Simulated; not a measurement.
# Yb2Ag4, r2SCAN: a self-consistent calculation at fixed positions

Program: an electronic-structure code (development build), plane waves with its own PAW datasets. The cell is a slab in vacuum. It was generated, and needn't be a real material.

## Input

Lengths are in Å, energies in eV and positions fractional. Keys for the starting density, mixing and convergence are left out.

```yaml
crystal:
  lattice:
    - [5.86598, 0.0, 0.0]
    - [-1.785119, 4.448525, 0.0]
    - [0.0, 0.0, 20.14597028]
  atoms:
    - { symbol: Yb, position: [0.731975, 0.631283, 0.43159702], spin: 1.0 }
    - { symbol: Yb, position: [0.084976, 0.827856, 0.57807939], spin: 1.0 }
    - { symbol: Ag, position: [0.176, 0.32973, 0.46143578] }
    - { symbol: Ag, position: [0.436989, 0.484967, 0.55617032] }
    - { symbol: Ag, position: [0.667516, 0.152177, 0.51906641] }
    - { symbol: Ag, position: [0.340549, 0.934882, 0.42192061] }
kpoints:
  mp_grid: { grid: [4, 4, 1], shift: [0.5, 0.0, 0.0] }
magnetization:
  spin_polarized: true
scf:
  occupations: { method: methfessel_paxton, width: 0.0302 }
hamiltonian:
  pseudopotentials: { kind: paw }
  xc: r2scan
efield:
  axis: 3
  dipole_correction: true
basis:
  ecutwfc: 500
```

## Result

- Free energy: -58025.5701 eV per cell, -9670.9283 eV per atom (its zero depends on the PAW datasets)
- Energy extrapolated to zero smearing: -58025.5702 eV per cell
- Valence electrons: 124
- k-points at the start of the run: 8
- Spin: collinear, with every site's spin moment under 0.01 μB

Electrons near each atom are the smooth valence density's integral over a sphere (radii in Å: Yb 1.40, Ag 1.40). The spheres may overlap, only waves up to 11 Å⁻¹ are summed, and the values aren't ionic charges.

| Atom | Electrons |
|---|---|
| Yb 1 | 22.02 |
| Yb 2 | 21.95 |
| Ag 3 | 18.25 |
| Ag 4 | 18.26 |
| Ag 5 | 18.17 |
| Ag 6 | 18.13 |

Long-wave Fourier components of the smooth valence density, as its integral over the cell times exp(-iG·r), in electrons:

| h k l | d, Å | Re | Im |
|---|---|---|---|
| 0 0 1 | 20.146 | -114 | -3.35 |
| 0 0 2 | 10.073 | 85.8 | 5.81 |
| 0 0 3 | 6.715 | -47.9 | -6.79 |
| 1 0 0 | 5.444 | -9.63 | -10.8 |
| 1 0 1 | 5.255 | 13.2 | 14.3 |
| 1 0 -1 | 5.255 | 5.85 | 3.56 |
| 0 0 4 | 5.037 | 9.35 | 6.17 |
| 1 0 2 | 4.789 | -15.4 | -12.2 |
| 1 0 -2 | 4.789 | -2.99 | 4.32 |
| 0 1 0 | 4.449 | -3.84 | 9.79 |
| 0 1 1 | 4.344 | 3.79 | -5.79 |
| 0 1 -1 | 4.344 | 4.71 | -6.91 |
| 1 -1 0 | 4.323 | 10.1 | -20.6 |
| 1 0 3 | 4.229 | 15.2 | 4.78 |

This state isn't known to be the ground state.
